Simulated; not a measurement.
# Sr2Cu3S2O2, r2SCAN: a self-consistent calculation at fixed positions

Program: an electronic-structure code (development build), plane waves with its own PAW datasets. The cell is strained, with displaced atoms. It was generated, and needn't be a real material.

## Input

Lengths are in Å, energies in eV and positions fractional. Keys for the starting density, mixing and convergence are left out.

```yaml
crystal:
  lattice:
    - [0.026832, 3.952665, 0.02685]
    - [3.939158, 0.026832, -0.010402]
    - [2.007166, 1.927357, -9.306306]
  atoms:
    - { symbol: Sr, position: [0.55686, 0.559837, 0.833518] }
    - { symbol: Sr, position: [0.396908, 0.444342, 0.178727] }
    - { symbol: Cu, position: [0.028506, 0.996965, 9.0e-06] }
    - { symbol: S, position: [0.17039, 0.149302, 0.665032] }
    - { symbol: S, position: [0.830887, 0.798809, 0.348936] }
    - { symbol: Cu, position: [0.23984, 0.77524, 0.503069] }
    - { symbol: Cu, position: [0.725269, 0.283131, 0.499282] }
    - { symbol: O, position: [0.021862, 0.506058, 0.980972] }
    - { symbol: O, position: [0.500289, 0.992923, 0.016888] }
kpoints:
  mp_grid: { grid: [5, 5, 2], shift: [0.0, 0.5, 0.0] }
magnetization:
  spin_polarized: false
scf:
  occupations: { method: fermi_dirac }
  lower_state_search: "off"
hamiltonian:
  pseudopotentials: { kind: paw }
  xc: r2scan
basis:
  ecutwfc: 500
```

## Result

- Free energy: -29960.7257 eV per cell, -3328.9695 eV per atom (its zero depends on the PAW datasets)
- Energy extrapolated to zero smearing: -29960.6886 eV per cell
- Valence electrons: 101
- k-points at the start of the run: 26
- Spin: not polarised

Electrons near each atom are the smooth valence density's integral over a sphere (radii in Å: Sr 1.40, Cu 1.40, S 1.32, O 0.95). The spheres may overlap, only waves up to 11 Å⁻¹ are summed, and the values aren't ionic charges.

| Atom | Electrons |
|---|---|
| Sr 1 | 8.17 |
| Sr 2 | 8.13 |
| Cu 3 | 19.00 |
| S 4 | 5.41 |
| S 5 | 5.46 |
| Cu 6 | 18.49 |
| Cu 7 | 18.54 |
| O 8 | 5.73 |
| O 9 | 5.73 |

Long-wave Fourier components of the smooth valence density, as its integral over the cell times exp(-iG·r), in electrons:

| h k l | d, Å | Re | Im |
|---|---|---|---|
| 0 0 1 | 9.314 | -4.38 | 0.32 |
| 0 0 2 | 4.657 | 49.8 | 0.56 |
| 1 0 0 | 3.877 | 7.35 | -5.27 |
| 0 1 1 | 3.858 | 11.0 | 0.38 |
| 1 0 1 | 3.856 | 11.1 | -3.41 |
| 0 1 0 | 3.849 | 7.23 | 1.60 |
| 1 0 -1 | 3.355 | 9.65 | -4.55 |
| 0 1 2 | 3.334 | 11.3 | -2.25 |
| 0 1 -1 | 3.318 | 8.85 | 0.33 |
| 1 0 2 | 3.314 | 7.62 | -0.74 |
| 0 0 3 | 3.105 | -10.2 | 1.17 |
| 1 1 1 | 2.809 | -10.0 | 1.91 |
| 1 -1 0 | 2.771 | -9.03 | -9.75 |
| 1 0 -2 | 2.729 | 22.6 | -3.18 |

This state isn't known to be the ground state.
